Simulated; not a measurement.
# C2Cs2Pd, r2SCAN: a self-consistent calculation at fixed positions

Program: an electronic-structure code (development build), plane waves with its own PAW datasets. The cell is a known structure type with other elements put in, at an estimated volume. It was generated, and needn't be a real material.

## Input

Lengths are in Å, energies in eV and positions fractional. Keys for the starting density, mixing and convergence are left out.

```yaml
crystal:
  lattice:
    - [5.696538, 0.0, 0.0]
    - [-2.848269, 4.933347, 0.0]
    - [0.0, 0.0, 5.291109]
  atoms:
    - { symbol: C, position: [0.0, 0.0, 0.3795] }
    - { symbol: C, position: [0.0, 0.0, 0.6205] }
    - { symbol: Cs, position: [0.3333, 0.6667, 0.2683] }
    - { symbol: Cs, position: [0.6667, 0.3333, 0.7317] }
    - { symbol: Pd, position: [0.0, 0.0, 0.0] }
kpoints:
  mp_grid: { grid: [4, 4, 4], shift: [0.0, 0.0, 0.5] }
magnetization:
  spin_polarized: false
scf:
  occupations: { method: gaussian, width: 0.028 }
  lower_state_search: "off"
hamiltonian:
  pseudopotentials: { kind: paw }
  xc: r2scan
basis:
  ecutwfc: 500
```

## Result

- Free energy: -18861.2050 eV per cell, -3772.2410 eV per atom (its zero depends on the PAW datasets)
- Energy extrapolated to zero smearing: -18861.2050 eV per cell
- Valence electrons: 44
- k-points at the start of the run: 20
- Spin: not polarised

Electrons near each atom are the smooth valence density's integral over a sphere (radii in Å: C 1.06, Cs 1.40, Pd 1.40). The spheres may overlap, only waves up to 11 Å⁻¹ are summed, and the values aren't ionic charges.

| Atom | Electrons |
|---|---|
| C 1 | 4.24 |
| C 2 | 4.24 |
| Cs 3 | 6.69 |
| Cs 4 | 6.69 |
| Pd 5 | 17.57 |

Long-wave Fourier components of the smooth valence density, as its integral over the cell times exp(-iG·r), in electrons:

| h k l | d, Å | Re | Im |
|---|---|---|---|
| 0 0 1 | 5.291 | 9.22 | 0.00 |
| 0 1 0 | 4.933 | 16.4 | 0.00 |
| 1 0 0 | 4.933 | 16.4 | 0.00 |
| 1 -1 0 | 4.933 | 16.4 | 0.00 |
| 0 1 1 | 3.608 | 16.8 | 0.00 |
| 0 1 -1 | 3.608 | 2.58 | 0.00 |
| 1 0 1 | 3.608 | 2.58 | 0.00 |
| 1 0 -1 | 3.608 | 16.8 | 0.00 |
| 1 -1 1 | 3.608 | 16.8 | 0.00 |
| 1 -1 -1 | 3.608 | 2.58 | 0.00 |
| 1 1 0 | 2.848 | 20.7 | 0.00 |
| 1 -2 0 | 2.848 | 20.7 | 0.00 |
| 2 -1 0 | 2.848 | 20.7 | 0.00 |
| 0 0 2 | 2.646 | 6.49 | 0.00 |

This state isn't known to be the ground state.
